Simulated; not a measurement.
# NiGe2Nd, a composed functional: a self-consistent calculation at fixed positions

Program: an electronic-structure code (development build), plane waves with its own PAW datasets. The cell is a crystal's, with a point defect. It was generated, and needn't be a real material.

## Input

Lengths are in Å, energies in eV and positions fractional. Keys for the starting density, mixing and convergence are left out.

```yaml
crystal:
  lattice:
    - [-0.002812, 4.20858, -0.024384]
    - [4.172687, -0.002812, -0.006858]
    - [2.092912, 2.131237, -4.898585]
  atoms:
    - { symbol: Ni, position: [0.781811, 0.272196, 0.508688] }
    - { symbol: Ge, position: [0.368686, 0.342351, 0.265709] }
    - { symbol: Ge, position: [0.66302, 0.675294, 0.709092] }
    - { symbol: Nd, position: [0.996775, 0.011103, 0.011923] }
kpoints:
  mp_grid: { grid: [5, 5, 4], shift: [0.0, 0.5, 0.0] }
magnetization:
  spin_polarized: false
scf:
  occupations: { method: fermi_dirac, width: 0.0778 }
  lower_state_search: "off"
hamiltonian:
  pseudopotentials: { kind: paw }
  xc: { exchange: { b88: 0.88, slater: 0.12 }, correlation: lda }
basis:
  ecutwfc: 420
```

## Result

- Free energy: -21909.9372 eV per cell, -5477.4843 eV per atom (its zero depends on the PAW datasets)
- Energy extrapolated to zero smearing: -21909.7679 eV per cell
- Valence electrons: 60
- k-points at the start of the run: 51
- Spin: not polarised

Electrons near each atom are the smooth valence density's integral over a sphere (radii in Å: Ni 1.38, Ge 1.40, Nd 1.40). The spheres may overlap, only waves up to 11 Å⁻¹ are summed, and the values aren't ionic charges.

| Atom | Electrons |
|---|---|
| Ni 1 | 17.90 |
| Ge 2 | 13.01 |
| Ge 3 | 13.05 |
| Nd 4 | 11.51 |

Long-wave Fourier components of the smooth valence density, as the integral over the cell of the density times exp(-iG·r), in electrons:

| h k l | d, Å | Re | Im |
|---|---|---|---|
| 0 0 1 | 4.883 | -10.2 | -0.24 |
| 1 0 1 | 3.881 | -10.3 | -14.8 |
| 1 0 0 | 3.849 | -1.67 | 16.3 |
| 0 1 1 | 3.842 | -5.42 | 13.2 |
| 0 1 0 | 3.833 | -4.62 | -15.0 |
| 1 -1 0 | 2.965 | 11.9 | 0.56 |
| 1 1 1 | 2.961 | 12.5 | 3.01 |
| 1 0 2 | 2.589 | 24.0 | 12.1 |
| 0 1 2 | 2.571 | 15.5 | -11.8 |
| 0 1 -1 | 2.562 | 22.7 | 10.2 |
| 1 0 -1 | 2.560 | 18.8 | -14.6 |
| 1 1 2 | 2.544 | 17.1 | -6.43 |
| 1 -1 1 | 2.541 | 12.4 | -1.57 |
| 1 -1 -1 | 2.528 | 16.6 | 0.84 |

This state isn't known to be the ground state. Spin polarisation was switched off, and a magnetic state may lie much lower.
